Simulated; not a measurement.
# As2H6SnO6, r2SCAN: a self-consistent calculation at fixed positions

Program: an electronic-structure code (development build), plane waves with its own PAW datasets. The cell is a known structure type with other elements put in, then strained and with its atoms displaced. It was generated, and needn't be a real material.

## Input

Lengths are in Å, energies in eV and positions fractional. Keys for the starting density, mixing and convergence are left out.

```yaml
crystal:
  lattice:
    - [2.944313, 1.795704, 4.719842]
    - [-2.97436, 1.786798, 4.741977]
    - [-0.022737, -3.504883, 4.702724]
  atoms:
    - { symbol: As, position: [0.337943, 0.335689, 0.308202] }
    - { symbol: As, position: [0.666487, 0.648727, 0.684399] }
    - { symbol: H, position: [0.400264, 0.1876, 0.861088] }
    - { symbol: H, position: [0.867605, 0.418566, 0.163742] }
    - { symbol: H, position: [0.172929, 0.859632, 0.41192] }
    - { symbol: H, position: [0.596448, 0.810085, 0.163148] }
    - { symbol: H, position: [0.150738, 0.608667, 0.816597] }
    - { symbol: H, position: [0.82927, 0.146524, 0.583177] }
    - { symbol: Sn, position: [0.994842, 0.995672, 0.994139] }
    - { symbol: O, position: [0.369176, 0.073924, 0.796231] }
    - { symbol: O, position: [0.795046, 0.385584, 0.0535] }
    - { symbol: O, position: [0.071412, 0.802158, 0.381653] }
    - { symbol: O, position: [0.62651, 0.920753, 0.22122] }
    - { symbol: O, position: [0.205062, 0.617244, 0.920003] }
    - { symbol: O, position: [0.908582, 0.235905, 0.632935] }
kpoints:
  mp_grid: { grid: [4, 4, 4], shift: [0.0, 0.0, 0.5] }
magnetization:
  spin_polarized: false
scf:
  occupations: { method: cold, width: 0.176 }
  lower_state_search: "off"
hamiltonian:
  pseudopotentials: { kind: paw }
  xc: r2scan
total_charge: 1
basis:
  ecutwfc: 500
```

## Result

- Free energy: -19273.7413 eV per cell, -1284.9161 eV per atom (its zero depends on the PAW datasets)
- Energy extrapolated to zero smearing: -19273.7368 eV per cell
- Valence electrons: 85
- k-points at the start of the run: 32
- Spin: not polarised

Electrons near each atom are the smooth valence density's integral over a sphere (radii in Å: As 1.40, H 0.66, Sn 1.40, O 0.95). The spheres may overlap, only waves up to 11 Å⁻¹ are summed, and the values aren't ionic charges.

| Atom | Electrons |
|---|---|
| As 1 | 13.44 |
| As 2 | 13.48 |
| H 3 | 0.91 |
| H 4 | 0.86 |
| H 5 | 1.18 |
| H 6 | 1.02 |
| H 7 | 1.47 |
| H 8 | 0.86 |
| Sn 9 | 12.43 |
| O 10 | 5.76 |
| O 11 | 5.77 |
| O 12 | 5.84 |
| O 13 | 5.83 |
| O 14 | 5.97 |
| O 15 | 5.78 |

Long-wave Fourier components of the smooth valence density, as its integral over the cell times exp(-iG·r), in electrons:

| h k l | d, Å | Re | Im |
|---|---|---|---|
| 0 0 1 | 4.943 | 6.38 | 1.11 |
| 0 1 0 | 4.867 | 1.02 | -0.33 |
| 1 0 0 | 4.857 | 3.39 | 0.80 |
| 1 1 1 | 4.721 | 33.1 | 2.48 |
| 1 1 0 | 4.263 | 1.45 | -0.43 |
| 0 1 1 | 4.180 | -0.64 | -2.30 |
| 1 0 1 | 4.147 | -1.62 | 0.66 |
| 1 0 -1 | 3.036 | 15.2 | -1.48 |
| 0 1 -1 | 3.028 | 13.0 | 1.13 |
| 1 -1 0 | 2.959 | 14.0 | -1.74 |
| 1 2 1 | 2.936 | -3.28 | -2.43 |
| 1 1 2 | 2.929 | -0.22 | 0.47 |
| 2 1 1 | 2.920 | -3.83 | 1.56 |
| 1 1 -1 | 2.608 | -11.2 | -0.97 |

This state isn't known to be the ground state.
